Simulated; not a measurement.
# Sb2La4, a composed functional: a self-consistent calculation at fixed positions

Program: an electronic-structure code (development build), plane waves with its own PAW datasets. The cell matches entry 2106121 of the Crystallography Open Database, at 1.011 times its volume per atom.

## Input

Lengths are in Å, energies in eV and positions fractional. Keys for the starting density, mixing and convergence are left out.

```yaml
crystal:
  lattice:
    - [-2.32329038, 2.32329038, 9.08336774]
    - [2.32329038, -2.32329038, 9.08336774]
    - [2.32329038, 2.32329038, -9.08336774]
  atoms:
    - { symbol: Sb, position: [0.1377, 0.1377, 0.0] }
    - { symbol: Sb, position: [0.8623, 0.8623, 0.0] }
    - { symbol: La, position: [0.5, 0.0, 0.5] }
    - { symbol: La, position: [0.0, 0.5, 0.5] }
    - { symbol: La, position: [0.3203, 0.3203, 0.0] }
    - { symbol: La, position: [0.6797, 0.6797, 0.0] }
kpoints:
  mp_grid: { grid: [4, 4, 6], shift: [0.0, 0.0, 0.5] }
magnetization:
  spin_polarized: false
scf:
  occupations: { method: fermi_dirac }
  lower_state_search: "off"
hamiltonian:
  pseudopotentials: { kind: paw }
  xc: { exchange: rpw86, correlation: lyp }
basis:
  ecutwfc: 420
```

## Result

- Free energy: -38272.0794 eV per cell, -6378.6799 eV per atom (its zero depends on the PAW datasets)
- Energy extrapolated to zero smearing: -38271.9429 eV per cell
- Valence electrons: 74
- k-points at the start of the run: 30
- Spin: not polarised

Electrons near each atom are the smooth valence density's integral over a sphere (radii in Å: Sb 1.40, La 1.40). The spheres may overlap, only waves up to 11 Å⁻¹ are summed, and the values aren't ionic charges.

| Atom | Electrons |
|---|---|
| Sb 1 | 13.31 |
| Sb 2 | 13.31 |
| La 3 | 8.39 |
| La 4 | 8.39 |
| La 5 | 8.19 |
| La 6 | 8.19 |

Long-wave Fourier components of the smooth valence density, as its integral over the cell times exp(-iG·r), in electrons:

| h k l | d, Å | Re | Im |
|---|---|---|---|
| 1 1 -1 | 9.083 | 2.68 | 0.00 |
| 2 2 -2 | 4.542 | -11.2 | 0.00 |
| 1 0 -1 | 4.502 | 9.35 | 0.00 |
| 0 1 0 | 4.502 | 9.35 | 0.00 |
| 0 1 -1 | 4.502 | 9.35 | 0.00 |
| 1 0 0 | 4.502 | 9.35 | 0.00 |
| 2 1 -2 | 3.686 | -7.50 | 0.00 |
| 1 2 -2 | 3.686 | -7.50 | 0.00 |
| 1 2 -1 | 3.686 | -7.50 | 0.00 |
| 2 1 -1 | 3.686 | -7.50 | 0.00 |
| 1 -1 0 | 3.286 | 19.3 | 0.00 |
| 0 0 1 | 3.286 | 19.3 | 0.00 |
| 1 1 -2 | 3.090 | -16.5 | 0.00 |
| 2 0 -1 | 3.090 | -16.5 | 0.00 |

This state isn't known to be the ground state.
